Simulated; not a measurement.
# S6P2Ag2, a composed functional: a self-consistent calculation at fixed positions

Program: an electronic-structure code (development build), plane waves with its own PAW datasets. The cell is strained, with displaced atoms. It was generated, and needn't be a real material.

## Input

Lengths are in Å, energies in eV and positions fractional. Keys for the starting density, mixing and convergence are left out.

```yaml
crystal:
  lattice:
    - [5.678698, 3.598202, 0.027808]
    - [5.658441, -3.565752, 0.137152]
    - [1.498174, -3.493261, -5.368748]
  atoms:
    - { symbol: S, position: [0.148744, 0.15303, 0.007278] }
    - { symbol: S, position: [0.831037, 0.877261, 0.964247] }
    - { symbol: P, position: [0.336325, 0.978225, 0.363384] }
    - { symbol: P, position: [0.676799, 0.04754, 0.5618] }
    - { symbol: S, position: [0.338783, 0.165576, 0.535949] }
    - { symbol: S, position: [0.702615, 0.743829, 0.502657] }
    - { symbol: S, position: [0.328461, 0.685117, 0.627564] }
    - { symbol: S, position: [0.703655, 0.377297, 0.323091] }
    - { symbol: Ag, position: [0.245756, 0.746171, 0.962234] }
    - { symbol: Ag, position: [0.749095, 0.261277, 0.984832] }
kpoints:
  mp_grid: { grid: [3, 4, 4], shift: [0.5, 0.0, 0.0] }
magnetization:
  spin_polarized: false
scf:
  occupations: { method: fermi_dirac, width: 0.0725 }
  lower_state_search: "off"
hamiltonian:
  pseudopotentials: { kind: paw }
  xc:
    exchange: { pbe: { weight: 1.0, kappa: 0.464, mu: 0.2208 } }
    correlation: pbe
basis:
  ecutwfc: 420
```

## Result

- Free energy: -22052.6697 eV per cell, -2205.2670 eV per atom (its zero depends on the PAW datasets)
- Energy extrapolated to zero smearing: -22052.6691 eV per cell
- Valence electrons: 84
- k-points at the start of the run: 26
- Spin: not polarised

Electrons near each atom are the smooth valence density's integral over a sphere (radii in Å: S 1.32, P 1.39, Ag 1.40). The spheres may overlap, only waves up to 11 Å⁻¹ are summed, and the values aren't ionic charges.

| Atom | Electrons |
|---|---|
| S 1 | 5.45 |
| S 2 | 5.26 |
| P 3 | 5.75 |
| P 4 | 5.12 |
| S 5 | 5.64 |
| S 6 | 5.46 |
| S 7 | 5.57 |
| S 8 | 5.25 |
| Ag 9 | 17.99 |
| Ag 10 | 18.06 |

Long-wave Fourier components of the smooth valence density, as the integral over the cell of the density times exp(-iG·r), in electrons:

| h k l | d, Å | Re | Im |
|---|---|---|---|
| 1 0 0 | 5.655 | -5.45 | 1.28 |
| 0 1 1 | 5.528 | -8.04 | -1.40 |
| 1 1 0 | 5.483 | 28.2 | -3.95 |
| 0 0 1 | 5.443 | 21.8 | 5.24 |
| 0 1 0 | 5.022 | 7.72 | 0.67 |
| 1 0 -1 | 4.917 | 7.66 | -0.14 |
| 1 1 1 | 4.472 | 26.8 | 5.57 |
| 1 -1 -1 | 3.581 | -15.4 | 4.34 |
| 1 1 -1 | 3.450 | 32.9 | -3.06 |
| 1 0 1 | 3.358 | 13.3 | 0.23 |
| 2 1 0 | 3.344 | -4.27 | 0.84 |
| 1 2 1 | 3.322 | -13.6 | -0.17 |
| 0 1 2 | 3.274 | 4.01 | -0.54 |
| 1 -1 0 | 3.035 | -21.8 | -2.08 |

This state isn't known to be the ground state.
